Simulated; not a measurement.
# RbZn4Sb3, PBE: a self-consistent calculation at fixed positions

Program: an electronic-structure code (development build), plane waves with its own PAW datasets. The cell is a known structure type with other elements put in, then strained and with its atoms displaced. It was generated, and needn't be a real material.

## Input

Lengths are in Å, energies in eV and positions fractional. Keys for the starting density, mixing and convergence are left out.

```yaml
crystal:
  lattice:
    - [4.25606, 0.064325, -0.001446]
    - [0.064325, 4.264756, 0.047712]
    - [-0.003657, 0.120692, 10.974901]
  atoms:
    - { symbol: Rb, position: [0.997185, 0.992326, 0.496807] }
    - { symbol: Zn, position: [0.006898, 0.489007, 0.158432] }
    - { symbol: Zn, position: [0.496138, 0.005897, 0.155663] }
    - { symbol: Zn, position: [0.997369, 0.499005, 0.842625] }
    - { symbol: Zn, position: [0.489544, 0.999355, 0.842192] }
    - { symbol: Sb, position: [0.510438, 0.491075, 0.28367] }
    - { symbol: Sb, position: [0.493287, 0.493174, 0.71117] }
    - { symbol: Sb, position: [0.007987, 0.994823, 0.001178] }
kpoints:
  mp_grid: { grid: [4, 4, 2], shift: [0.0, 0.5, 0.0] }
magnetization:
  spin_polarized: false
scf:
  occupations: { method: fermi_dirac }
  lower_state_search: "off"
hamiltonian:
  pseudopotentials: { kind: paw }
  xc: pbe
basis:
  ecutwfc: 420
```

## Result

- Free energy: -35997.4943 eV per cell, -4499.6868 eV per atom (its zero depends on the PAW datasets)
- Energy extrapolated to zero smearing: -35997.4764 eV per cell
- Valence electrons: 102
- k-points at the start of the run: 16
- Spin: not polarised

Electrons near each atom are the smooth valence density's integral over a sphere (radii in Å: Rb 1.40, Zn 1.40, Sb 1.40). The spheres may overlap, only waves up to 11 Å⁻¹ are summed, and the values aren't ionic charges.

| Atom | Electrons |
|---|---|
| Rb 1 | 7.47 |
| Zn 2 | 11.39 |
| Zn 3 | 11.38 |
| Zn 4 | 11.34 |
| Zn 5 | 11.34 |
| Sb 6 | 13.39 |
| Sb 7 | 13.36 |
| Sb 8 | 13.31 |

Long-wave Fourier components of the smooth valence density, as its integral over the cell times exp(-iG·r), in electrons:

| h k l | d, Å | Re | Im |
|---|---|---|---|
| 0 0 1 | 10.973 | 25.0 | -0.33 |
| 0 0 2 | 5.486 | -20.0 | -0.70 |
| 0 1 0 | 4.263 | -5.56 | -1.54 |
| 1 0 0 | 4.255 | -5.58 | -1.35 |
| 0 1 1 | 4.003 | 9.43 | -0.26 |
| 1 0 -1 | 3.968 | 9.16 | -1.10 |
| 1 0 1 | 3.965 | 11.1 | -1.50 |
| 0 1 -1 | 3.944 | 11.3 | -0.22 |
| 0 0 3 | 3.658 | -18.2 | -0.10 |
| 0 1 2 | 3.403 | 31.6 | 2.27 |
| 1 0 -2 | 3.364 | 32.3 | -0.98 |
| 1 0 2 | 3.360 | 31.0 | 0.57 |
| 0 1 -2 | 3.330 | 32.7 | 1.33 |
| 1 1 0 | 3.058 | -2.56 | -0.09 |

This state isn't known to be the ground state.
